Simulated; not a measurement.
# O3Ce3La3, LDA: a self-consistent calculation at fixed positions

Program: an electronic-structure code (development build), plane waves with its own PAW datasets. The cell is a known structure type with other elements put in, at an estimated volume. It was generated, and needn't be a real material.

## Input

Lengths are in Å, energies in eV and positions fractional. Keys for the starting density, mixing and convergence are left out.

```yaml
crystal:
  lattice:
    - [7.93816783, 0.0, 0.0]
    - [-3.96908391, 6.87466029, 0.0]
    - [0.0, 0.0, 4.35084179]
  atoms:
    - { symbol: O, position: [0.0, 0.0, 0.0] }
    - { symbol: Ce, position: [0.41444, 0.0, 0.0] }
    - { symbol: Ce, position: [0.58556, 0.58556, 0.0] }
    - { symbol: Ce, position: [0.0, 0.41444, 0.0] }
    - { symbol: La, position: [0.7612, 0.0, 0.5] }
    - { symbol: La, position: [0.2388, 0.2388, 0.5] }
    - { symbol: La, position: [0.0, 0.7612, 0.5] }
    - { symbol: O, position: [0.6667, 0.3333, 0.5] }
    - { symbol: O, position: [0.3333, 0.6667, 0.5] }
kpoints:
  mp_grid: { grid: [3, 3, 4], shift: [0.0, 0.0, 0.5] }
magnetization:
  spin_polarized: false
scf:
  occupations: { method: cold, width: 0.0528 }
  lower_state_search: "off"
hamiltonian:
  pseudopotentials: { kind: paw }
  xc: lda
basis:
  ecutwfc: 420
```

## Result

- Free energy: -39084.3464 eV per cell, -4342.7052 eV per atom (its zero depends on the PAW datasets)
- Energy extrapolated to zero smearing: -39084.3446 eV per cell
- Valence electrons: 87
- k-points at the start of the run: 8
- Spin: not polarised

Electrons near each atom are the smooth valence density's integral over a sphere (radii in Å: O 0.95, Ce 1.40, La 1.40). The spheres may overlap, only waves up to 11 Å⁻¹ are summed, and the values aren't ionic charges.

| Atom | Electrons |
|---|---|
| O 1 | 5.42 |
| Ce 2 | 9.31 |
| Ce 3 | 9.31 |
| Ce 4 | 9.31 |
| La 5 | 8.31 |
| La 6 | 8.31 |
| La 7 | 8.31 |
| O 8 | 5.35 |
| O 9 | 5.35 |

Long-wave Fourier components of the smooth valence density, as its integral over the cell times exp(-iG·r), in electrons:

| h k l | d, Å | Re | Im |
|---|---|---|---|
| 0 1 0 | 6.875 | 3.11 | 0.00 |
| 1 0 0 | 6.875 | 3.11 | 0.00 |
| 1 -1 0 | 6.875 | 3.10 | 0.00 |
| 0 0 1 | 4.351 | -2.96 | 0.00 |
| 1 1 0 | 3.969 | 1.97 | -1.76 |
| 1 -2 0 | 3.969 | 1.97 | -1.76 |
| 2 -1 0 | 3.969 | 1.97 | 1.76 |
| 0 1 1 | 3.676 | -0.56 | 0.00 |
| 0 1 -1 | 3.676 | -0.56 | 0.00 |
| 1 0 1 | 3.676 | -0.56 | 0.00 |
| 1 0 -1 | 3.676 | -0.56 | 0.00 |
| 1 -1 1 | 3.676 | -0.56 | 0.00 |
| 1 -1 -1 | 3.676 | -0.56 | 0.00 |
| 0 2 0 | 3.437 | 5.93 | 0.00 |

This state isn't known to be the ground state.
